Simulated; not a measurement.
# Ge2Cu2Gd, a composed functional: a self-consistent calculation at fixed positions

Program: an electronic-structure code (development build), plane waves with its own PAW datasets. The cell is a known structure type with other elements put in, at an estimated volume. It was generated, and needn't be a real material.

## Input

Lengths are in Å, energies in eV and positions fractional. Keys for the starting density, mixing and convergence are left out.

```yaml
crystal:
  lattice:
    - [0.0, 4.16288768, 0.0]
    - [4.16288768, 0.0, 0.0]
    - [2.08144384, 2.08144384, -5.63233554]
  atoms:
    - { symbol: Ge, position: [0.3863, 0.3863, 0.2274] }
    - { symbol: Ge, position: [0.6137, 0.6137, 0.7726] }
    - { symbol: Cu, position: [0.75, 0.25, 0.5], spin: 1.0 }
    - { symbol: Cu, position: [0.25, 0.75, 0.5], spin: 1.0 }
    - { symbol: Gd, position: [0.0, 0.0, 0.0], spin: 7.0 }
kpoints:
  mp_grid: { grid: [3, 3, 2], shift: [0, 0, 0] }
magnetization:
  spin_polarized: true
scf:
  occupations: { method: fermi_dirac }
hamiltonian:
  pseudopotentials: { kind: paw }
  xc:
    exchange: pbe
    correlation: pbe
    exx: { coeff: 0.453, omega: 0.257 }
basis:
  ecutwfc: 420
```

## Result

The hybrid ran on the mesh above. Its free energy and density were then corrected to a 5×5×3 mesh, by adding the change that a PBE run showed between the two meshes.

- Free energy: -31179.9993 eV per cell, -6235.9999 eV per atom (its zero depends on the PAW datasets)
- Valence electrons: 84
- k-points at the start of the run: 8
- Spin: collinear
- Total spin moment of the cell: about 7.0 μB

Electrons near each atom are the smooth valence density's integral over a sphere (radii in Å: Ge 1.40, Cu 1.40, Gd 1.40). The spheres may overlap, only waves up to 11 Å⁻¹ are summed, and the values aren't ionic charges. The spin moments are the program's own, from other spheres that don't overlap.

| Atom | Electrons | Spin moment, μB |
|---|---|---|
| Ge 1 | 13.05 | -0.03 |
| Ge 2 | 13.05 | -0.03 |
| Cu 3 | 18.52 | -0.02 |
| Cu 4 | 18.52 | -0.02 |
| Gd 5 | 15.50 | 7.10 |

Long-wave Fourier components of the smooth valence density, as its integral over the cell times exp(-iG·r), in electrons:

| h k l | d, Å | Re | Im |
|---|---|---|---|
| 0 0 1 | 5.632 | -16.6 | 0.00 |
| 0 1 0 | 3.905 | -4.21 | 0.00 |
| 0 1 1 | 3.905 | -4.22 | 0.00 |
| 1 0 0 | 3.905 | -4.21 | 0.00 |
| 1 0 1 | 3.905 | -4.22 | 0.00 |
| 1 -1 0 | 2.944 | 0.02 | 0.00 |
| 0 0 2 | 2.816 | 20.3 | 0.00 |
| 0 1 2 | 2.788 | 19.7 | 0.00 |
| 0 1 -1 | 2.788 | 19.7 | 0.00 |
| 1 0 2 | 2.788 | 19.7 | 0.00 |
| 1 0 -1 | 2.788 | 19.7 | 0.00 |
| 1 1 0 | 2.609 | 38.9 | 0.00 |
| 1 1 2 | 2.609 | 38.9 | 0.00 |
| 1 -1 1 | 2.609 | 38.9 | 0.00 |

This state isn't known to be the ground state.
